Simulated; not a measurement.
# In2Br6, r2SCAN: a self-consistent calculation at fixed positions

Program: an electronic-structure code (development build), plane waves with its own PAW datasets. The cell matches entry 1539511 of the Crystallography Open Database, at 1.020 times its volume per atom.

## Input

Lengths are in Å, energies in eV and positions fractional. Keys for the starting density, mixing and convergence are left out.

```yaml
crystal:
  lattice:
    - [6.689133, 0.0, 0.0]
    - [3.344567, -5.858276, 0.0]
    - [2.172408, 0.0, -6.312706]
  atoms:
    - { symbol: In, position: [0.1666, 0.6668, 0.0] }
    - { symbol: In, position: [0.8334, 0.3332, 0.0] }
    - { symbol: Br, position: [0.2309, 0.0, 0.7538] }
    - { symbol: Br, position: [0.7691, 0.0, 0.2462] }
    - { symbol: Br, position: [0.928, 0.6508, 0.7579] }
    - { symbol: Br, position: [0.4212, 0.6508, 0.2421] }
    - { symbol: Br, position: [0.072, 0.3492, 0.2421] }
    - { symbol: Br, position: [0.5788, 0.3492, 0.7579] }
kpoints:
  mp_grid: { grid: [3, 3, 3], shift: [0.0, 0.5, 0.0] }
magnetization:
  spin_polarized: false
scf:
  occupations: { method: fermi_dirac, width: 0.0128 }
  lower_state_search: "off"
hamiltonian:
  pseudopotentials: { kind: paw }
  xc: r2scan
total_charge: -1
basis:
  ecutwfc: 500
```

## Result

- Free energy: -27983.0347 eV per cell, -3497.8793 eV per atom (its zero depends on the PAW datasets)
- Energy extrapolated to zero smearing: -27983.0342 eV per cell
- Valence electrons: 69
- k-points at the start of the run: 10
- Spin: not polarised

Electrons near each atom are the smooth valence density's integral over a sphere (radii in Å: In 1.40, Br 1.40). The spheres may overlap, only waves up to 11 Å⁻¹ are summed, and the values aren't ionic charges.

| Atom | Electrons |
|---|---|
| In 1 | 11.46 |
| In 2 | 11.46 |
| Br 3 | 6.16 |
| Br 4 | 6.16 |
| Br 5 | 6.17 |
| Br 6 | 6.17 |
| Br 7 | 6.17 |
| Br 8 | 6.17 |

Long-wave Fourier components of the smooth valence density, as its integral over the cell times exp(-iG·r), in electrons:

| h k l | d, Å | Re | Im |
|---|---|---|---|
| 0 0 1 | 6.313 | 23.6 | 0.00 |
| 0 1 0 | 5.858 | -12.6 | 0.00 |
| 1 0 0 | 5.566 | 12.1 | 0.00 |
| 1 1 0 | 5.566 | 12.1 | 0.00 |
| 1 0 1 | 4.934 | 11.0 | 0.00 |
| 1 1 1 | 4.934 | 11.0 | 0.00 |
| 0 1 1 | 4.294 | -9.77 | 0.00 |
| 0 1 -1 | 4.294 | -9.77 | 0.00 |
| 1 0 -1 | 3.684 | 8.07 | 0.00 |
| 1 1 -1 | 3.684 | 8.07 | 0.00 |
| 1 -1 0 | 3.323 | -15.7 | 0.00 |
| 1 2 0 | 3.323 | -15.7 | 0.00 |
| 2 1 1 | 3.288 | 16.3 | 0.00 |
| 1 -1 1 | 3.173 | 3.07 | 0.00 |

This state isn't known to be the ground state.
